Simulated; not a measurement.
# SbCl6K2, a composed functional: a self-consistent calculation at fixed positions

Program: an electronic-structure code (development build), plane waves with its own PAW datasets. The cell is a known structure type with other elements put in, then strained and with its atoms displaced. It was generated, and needn't be a real material.

## Input

Lengths are in Å, energies in eV and positions fractional. Keys for the starting density, mixing and convergence are left out.

```yaml
crystal:
  lattice:
    - [0.005512, 5.02828, 4.984757]
    - [5.011153, 0.108171, 4.882098]
    - [5.172896, 5.087365, -0.053573]
  atoms:
    - { symbol: Sb, position: [0.009459, 0.041189, 0.982653] }
    - { symbol: Cl, position: [0.759387, 0.274145, 0.23864] }
    - { symbol: Cl, position: [0.271275, 0.714516, 0.174512] }
    - { symbol: Cl, position: [0.20122, 0.754663, 0.774675] }
    - { symbol: Cl, position: [0.812927, 0.293283, 0.709223] }
    - { symbol: Cl, position: [0.242053, 0.2893, 0.773359] }
    - { symbol: Cl, position: [0.784868, 0.727683, 0.252369] }
    - { symbol: K, position: [0.238699, 0.213314, 0.260235] }
    - { symbol: K, position: [0.819162, 0.738678, 0.669999] }
kpoints:
  mp_grid: { grid: [2, 2, 2], shift: [0, 0, 0] }
magnetization:
  spin_polarized: false
scf:
  occupations: { method: fermi_dirac }
hamiltonian:
  pseudopotentials: { kind: paw }
  xc: { exchange: pbesol, correlation: pbesol, exx: { coeff: 0.373 } }
basis:
  ecutwfc: 420
```

## Result

The hybrid ran on the mesh above. Its free energy and density were then corrected to a 3×3×3 mesh, by adding the change that a PBEsol run showed between the two meshes.

- Free energy: -15931.1080 eV per cell, -1770.1231 eV per atom (its zero depends on the PAW datasets)
- Valence electrons: 75
- k-points at the start of the run: 8
- Spin: not polarised

Electrons near each atom are the smooth valence density's integral over a sphere (radii in Å: Sb 1.40, Cl 1.28, K 1.40). The spheres may overlap, only waves up to 11 Å⁻¹ are summed, and the values aren't ionic charges.

| Atom | Electrons |
|---|---|
| Sb 1 | 13.09 |
| Cl 2 | 6.21 |
| Cl 3 | 6.28 |
| Cl 4 | 6.24 |
| Cl 5 | 6.27 |
| Cl 6 | 6.25 |
| Cl 7 | 6.20 |
| K 8 | 7.79 |
| K 9 | 7.81 |

Long-wave Fourier components of the smooth valence density, as its integral over the cell times exp(-iG·r), in electrons:

| h k l | d, Å | Re | Im |
|---|---|---|---|
| 0 0 1 | 5.896 | 11.7 | 0.75 |
| 1 1 1 | 5.814 | 14.0 | -1.82 |
| 1 0 0 | 5.807 | 21.2 | -1.62 |
| 0 1 0 | 5.650 | 7.19 | -2.51 |
| 0 1 1 | 5.085 | 8.45 | -3.21 |
| 1 0 1 | 5.002 | 9.19 | -1.91 |
| 1 1 0 | 4.958 | 7.64 | -4.32 |
| 1 1 2 | 3.627 | 13.1 | -1.70 |
| 1 0 -1 | 3.607 | 9.19 | -12.1 |
| 2 1 1 | 3.540 | 13.5 | 2.32 |
| 1 -1 0 | 3.508 | 11.7 | -1.72 |
| 0 1 -1 | 3.503 | 11.7 | -1.69 |
| 1 2 1 | 3.496 | 9.37 | 2.67 |
| 0 1 2 | 3.108 | 16.6 | 4.17 |

This state isn't known to be the ground state.
